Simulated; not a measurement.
# Pd2C4, PBE: a self-consistent calculation at fixed positions

Program: an electronic-structure code (development build), plane waves with its own PAW datasets. The cell is a known structure type with other elements put in, at an estimated volume. It was generated, and needn't be a real material.

## Input

Lengths are in Å, energies in eV and positions fractional. Keys for the starting density, mixing and convergence are left out.

```yaml
crystal:
  lattice:
    - [2.85832698, 0.0, 0.0]
    - [0.0, 2.50572492, 0.0]
    - [0.0, 0.0, 8.25238792]
  atoms:
    - { symbol: Pd, position: [0.0, 0.5, 0.0], spin: 1.0 }
    - { symbol: Pd, position: [0.5, 0.0, 0.5], spin: 1.0 }
    - { symbol: C, position: [0.173, 0.0, 0.132] }
    - { symbol: C, position: [0.327, 0.5, 0.632] }
    - { symbol: C, position: [0.673, 0.5, 0.368] }
    - { symbol: C, position: [0.827, 0.0, 0.868] }
kpoints:
  mp_grid: { grid: [6, 7, 2], shift: [0.0, 0.5, 0.5] }
magnetization:
  spin_polarized: true
scf:
  occupations: { method: fermi_dirac }
hamiltonian:
  pseudopotentials: { kind: paw }
  xc: pbe
basis:
  ecutwfc: 420
```

## Result

- Free energy: -14922.1595 eV per cell, -2487.0266 eV per atom (its zero depends on the PAW datasets)
- Energy extrapolated to zero smearing: -14922.0825 eV per cell
- Valence electrons: 52
- k-points at the start of the run: 16
- Spin: collinear, with every site's spin moment under 0.01 μB

Electrons near each atom are the smooth valence density's integral over a sphere (radii in Å: Pd 1.40, C 1.06). The spheres may overlap, only waves up to 11 Å⁻¹ are summed, and the values aren't ionic charges.

| Atom | Electrons |
|---|---|
| Pd 1 | 19.59 |
| Pd 2 | 19.59 |
| C 3 | 4.19 |
| C 4 | 4.19 |
| C 5 | 4.19 |
| C 6 | 4.19 |

Long-wave Fourier components of the smooth valence density, as its integral over the cell times exp(-iG·r), in electrons:

| h k l | d, Å | Re | Im |
|---|---|---|---|
| 0 0 2 | 4.126 | 26.7 | 0.00 |
| 1 0 1 | 2.701 | 23.5 | 0.00 |
| 1 0 -1 | 2.701 | 23.5 | 0.00 |
| 0 1 1 | 2.398 | -14.1 | 0.00 |
| 0 1 -1 | 2.398 | -14.1 | 0.00 |
| 1 0 2 | 2.350 | -5.76 | 0.00 |
| 1 0 -2 | 2.350 | 5.76 | 0.00 |
| 0 0 4 | 2.063 | 10.6 | 0.00 |
| 1 0 3 | 1.982 | 12.9 | 0.00 |
| 1 0 -3 | 1.982 | 12.9 | 0.00 |
| 1 1 0 | 1.884 | -11.5 | 0.00 |
| 1 -1 0 | 1.884 | -11.5 | 0.00 |
| 0 1 3 | 1.852 | -15.9 | 0.00 |
| 0 1 -3 | 1.852 | -15.9 | 0.00 |

This state isn't known to be the ground state.
